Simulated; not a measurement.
# NbO6La2Sr, r2SCAN: a self-consistent calculation at fixed positions

Program: an electronic-structure code (development build), plane waves with its own PAW datasets. The cell is a known structure type with other elements put in, at an estimated volume. It was generated, and needn't be a real material.

## Input

Lengths are in Å, energies in eV and positions fractional. Keys for the starting density, mixing and convergence are left out.

```yaml
crystal:
  lattice:
    - [0.0, 5.912082, 0.0]
    - [5.912082, 0.0, 0.0]
    - [2.956041, 2.956041, -4.189706]
  atoms:
    - { symbol: Nb, position: [0.5, 0.5, 0.0] }
    - { symbol: O, position: [0.292, 0.242, 0.0] }
    - { symbol: O, position: [0.242, 0.708, 0.0] }
    - { symbol: O, position: [0.708, 0.758, 0.0] }
    - { symbol: O, position: [0.758, 0.292, 0.0] }
    - { symbol: La, position: [0.75, 0.25, 0.5] }
    - { symbol: La, position: [0.25, 0.75, 0.5] }
    - { symbol: O, position: [0.271, 0.271, 0.458] }
    - { symbol: O, position: [0.729, 0.729, 0.542] }
    - { symbol: Sr, position: [0.0, 0.0, 0.0] }
kpoints:
  mp_grid: { grid: [4, 4, 4], shift: [0.0, 0.0, 0.0] }
magnetization:
  spin_polarized: false
scf:
  occupations: { method: fermi_dirac }
  lower_state_search: "off"
hamiltonian:
  pseudopotentials: { kind: paw }
  xc: r2scan
basis:
  ecutwfc: 500
```

## Result

- Free energy: -24073.3720 eV per cell, -2407.3372 eV per atom (its zero depends on the PAW datasets)
- Energy extrapolated to zero smearing: -24073.2717 eV per cell
- Valence electrons: 81
- k-points at the start of the run: 14
- Spin: not polarised

Electrons near each atom are the smooth valence density's integral over a sphere (radii in Å: Nb 1.40, O 0.95, La 1.40, Sr 1.40). The spheres may overlap, only waves up to 11 Å⁻¹ are summed, and the values aren't ionic charges.

| Atom | Electrons |
|---|---|
| Nb 1 | 12.50 |
| O 2 | 5.77 |
| O 3 | 5.77 |
| O 4 | 5.77 |
| O 5 | 5.77 |
| La 6 | 8.04 |
| La 7 | 8.04 |
| O 8 | 5.78 |
| O 9 | 5.78 |
| Sr 10 | 8.62 |

Long-wave Fourier components of the smooth valence density, as its integral over the cell times exp(-iG·r), in electrons:

| h k l | d, Å | Re | Im |
|---|---|---|---|
| 0 1 0 | 4.831 | -6.18 | 0.00 |
| 0 1 1 | 4.831 | -6.18 | 0.00 |
| 1 0 0 | 4.831 | -6.18 | 0.00 |
| 1 0 1 | 4.831 | -6.18 | 0.00 |
| 0 0 1 | 4.190 | 14.2 | 0.00 |
| 1 1 1 | 4.181 | 13.5 | 0.00 |
| 1 -1 0 | 4.181 | 13.5 | 0.00 |
| 1 1 0 | 2.959 | 10.1 | 0.00 |
| 1 1 2 | 2.959 | 10.1 | 0.00 |
| 1 -1 1 | 2.959 | 10.1 | 0.00 |
| 1 -1 -1 | 2.959 | 10.1 | 0.00 |
| 0 2 1 | 2.956 | 11.2 | 0.00 |
| 2 0 1 | 2.956 | 11.2 | 0.00 |
| 0 1 2 | 2.526 | -0.24 | 0.00 |

This state isn't known to be the ground state.
